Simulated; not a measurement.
# Ba5Cd2Sb4O2, r2SCAN: a self-consistent calculation at fixed positions

Program: an electronic-structure code (development build), plane waves with its own PAW datasets. The cell is strained, with displaced atoms. It was generated, and needn't be a real material.

## Input

Lengths are in Å, energies in eV and positions fractional. Keys for the starting density, mixing and convergence are left out.

```yaml
crystal:
  lattice:
    - [0.050327, 4.787212, 0.108406]
    - [8.509673, -2.305538, -0.261489]
    - [-0.09971, 2.191747, -8.82392]
  atoms:
    - { symbol: Ba, position: [0.996735, 0.352146, 0.292001] }
    - { symbol: Ba, position: [0.99895, 0.656602, 0.696494] }
    - { symbol: Ba, position: [0.319499, 0.947657, 0.353395] }
    - { symbol: Ba, position: [0.680744, 0.053614, 0.653715] }
    - { symbol: Ba, position: [0.995662, 0.988515, 0.001232] }
    - { symbol: Cd, position: [0.256773, 0.396806, 0.870165] }
    - { symbol: Cd, position: [0.742735, 0.601812, 0.11801] }
    - { symbol: Sb, position: [0.360031, 0.686807, 0.972576] }
    - { symbol: Sb, position: [0.639732, 0.27221, 0.007692] }
    - { symbol: Sb, position: [0.449654, 0.355153, 0.534505] }
    - { symbol: Sb, position: [0.650573, 0.652563, 0.417972] }
    - { symbol: O, position: [0.119354, 0.936249, 0.658566] }
    - { symbol: O, position: [0.873232, 0.053344, 0.32834] }
kpoints:
  mp_grid: { grid: [4, 2, 2], shift: [0.0, 0.0, 0.5] }
magnetization:
  spin_polarized: false
scf:
  occupations: { method: fermi_dirac }
  lower_state_search: "off"
hamiltonian:
  pseudopotentials: { kind: paw }
  xc: r2scan
basis:
  ecutwfc: 500
```

## Result

- Free energy: -73505.4971 eV per cell, -5654.2690 eV per atom (its zero depends on the PAW datasets)
- Energy extrapolated to zero smearing: -73505.4781 eV per cell
- Valence electrons: 162
- k-points at the start of the run: 8
- Spin: not polarised

Electrons near each atom are the smooth valence density's integral over a sphere (radii in Å: Ba 1.40, Cd 1.40, Sb 1.40, O 0.95). The spheres may overlap, only waves up to 11 Å⁻¹ are summed, and the values aren't ionic charges.

| Atom | Electrons |
|---|---|
| Ba 1 | 7.46 |
| Ba 2 | 7.45 |
| Ba 3 | 7.42 |
| Ba 4 | 7.39 |
| Ba 5 | 7.38 |
| Cd 6 | 18.83 |
| Cd 7 | 18.87 |
| Sb 8 | 13.34 |
| Sb 9 | 13.27 |
| Sb 10 | 13.28 |
| Sb 11 | 13.29 |
| O 12 | 5.65 |
| O 13 | 5.62 |

Long-wave Fourier components of the smooth valence density, as its integral over the cell times exp(-iG·r), in electrons:

| h k l | d, Å | Re | Im |
|---|---|---|---|
| 0 0 1 | 8.872 | 16.2 | -1.46 |
| 0 1 0 | 8.536 | -28.4 | 0.45 |
| 0 1 1 | 6.185 | -8.03 | 0.49 |
| 0 1 -1 | 6.118 | -25.4 | -0.80 |
| 1 0 0 | 4.526 | -13.6 | 6.32 |
| 1 -1 0 | 4.486 | 24.2 | -5.31 |
| 1 0 1 | 4.436 | 30.5 | -3.37 |
| 0 0 2 | 4.436 | 26.6 | 6.91 |
| 1 -1 1 | 4.386 | -15.1 | 4.24 |
| 0 2 0 | 4.268 | 1.80 | -3.12 |
| 0 1 2 | 3.954 | -4.91 | -5.94 |
| 0 1 -2 | 3.918 | -20.6 | 1.47 |
| 0 2 1 | 3.862 | -27.3 | -6.88 |
| 0 2 -1 | 3.830 | 10.5 | -5.81 |

This state isn't known to be the ground state.
